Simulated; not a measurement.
# F6CoSn, a composed functional: a self-consistent calculation at fixed positions

Program: an electronic-structure code (development build), plane waves with its own PAW datasets. The cell is a known structure type with other elements put in, then strained and with its atoms displaced. It was generated, and needn't be a real material.

## Input

Lengths are in Å, energies in eV and positions fractional. Keys for the starting density, mixing and convergence are left out.

```yaml
crystal:
  lattice:
    - [5.165582, 0.005386, -0.038195]
    - [-2.578127, 4.496745, -0.01327]
    - [-2.615211, 1.463875, 4.629816]
  atoms:
    - { symbol: F, position: [0.438381, 0.993766, 0.261995] }
    - { symbol: F, position: [0.025288, 0.21031, 0.241779] }
    - { symbol: F, position: [0.836603, 0.584388, 0.269901] }
    - { symbol: F, position: [0.582239, 0.021155, 0.724634] }
    - { symbol: F, position: [0.974456, 0.799249, 0.768086] }
    - { symbol: F, position: [0.193993, 0.409016, 0.743889] }
    - { symbol: Co, position: [0.500938, 0.4938, 0.484555] }
    - { symbol: Sn, position: [0.003244, 0.007377, 0.00494] }
kpoints:
  mp_grid: { grid: [4, 4, 4], shift: [0.5, 0.0, 0.0] }
magnetization:
  spin_polarized: false
scf:
  occupations: { method: methfessel_paxton, width: 0.249 }
  lower_state_search: "off"
hamiltonian:
  pseudopotentials: { kind: paw }
  xc: { exchange: r2scan, correlation: pbe }
basis:
  ecutwfc: 500
```

## Result

- Free energy: -16026.1418 eV per cell, -2003.2677 eV per atom (its zero depends on the PAW datasets)
- Energy extrapolated to zero smearing: -16026.1167 eV per cell
- Valence electrons: 73
- k-points at the start of the run: 32
- Spin: not polarised

Electrons near each atom are the smooth valence density's integral over a sphere (radii in Å: F 0.96, Co 1.39, Sn 1.40). The spheres may overlap, only waves up to 11 Å⁻¹ are summed, and the values aren't ionic charges.

| Atom | Electrons |
|---|---|
| F 1 | 6.73 |
| F 2 | 6.74 |
| F 3 | 6.73 |
| F 4 | 6.74 |
| F 5 | 6.75 |
| F 6 | 6.74 |
| Co 7 | 15.45 |
| Sn 8 | 12.78 |

Long-wave Fourier components of the smooth valence density, as the integral over the cell of the density times exp(-iG·r), in electrons:

| h k l | d, Å | Re | Im |
|---|---|---|---|
| 0 0 1 | 4.621 | -5.41 | -1.73 |
| 0 1 0 | 4.298 | 1.23 | -1.91 |
| 1 -1 -1 | 4.266 | 3.35 | 0.60 |
| 1 0 0 | 4.241 | 2.45 | 0.08 |
| 1 0 -1 | 3.799 | 20.9 | -1.34 |
| 1 -1 0 | 3.751 | 17.8 | -0.18 |
| 0 1 1 | 3.749 | 18.1 | 1.65 |
| 0 1 -1 | 2.765 | 22.8 | -0.92 |
| 1 -1 -2 | 2.748 | 18.8 | -3.52 |
| 1 0 1 | 2.716 | 23.7 | -0.44 |
| 1 1 0 | 2.596 | 2.79 | 1.49 |
| 1 -2 -1 | 2.592 | 7.66 | -1.37 |
| 2 -1 -1 | 2.583 | 5.24 | -1.34 |
| 1 0 -2 | 2.379 | -8.57 | 0.87 |

This state isn't known to be the ground state. Spin polarisation was switched off, and a magnetic state may lie much lower.
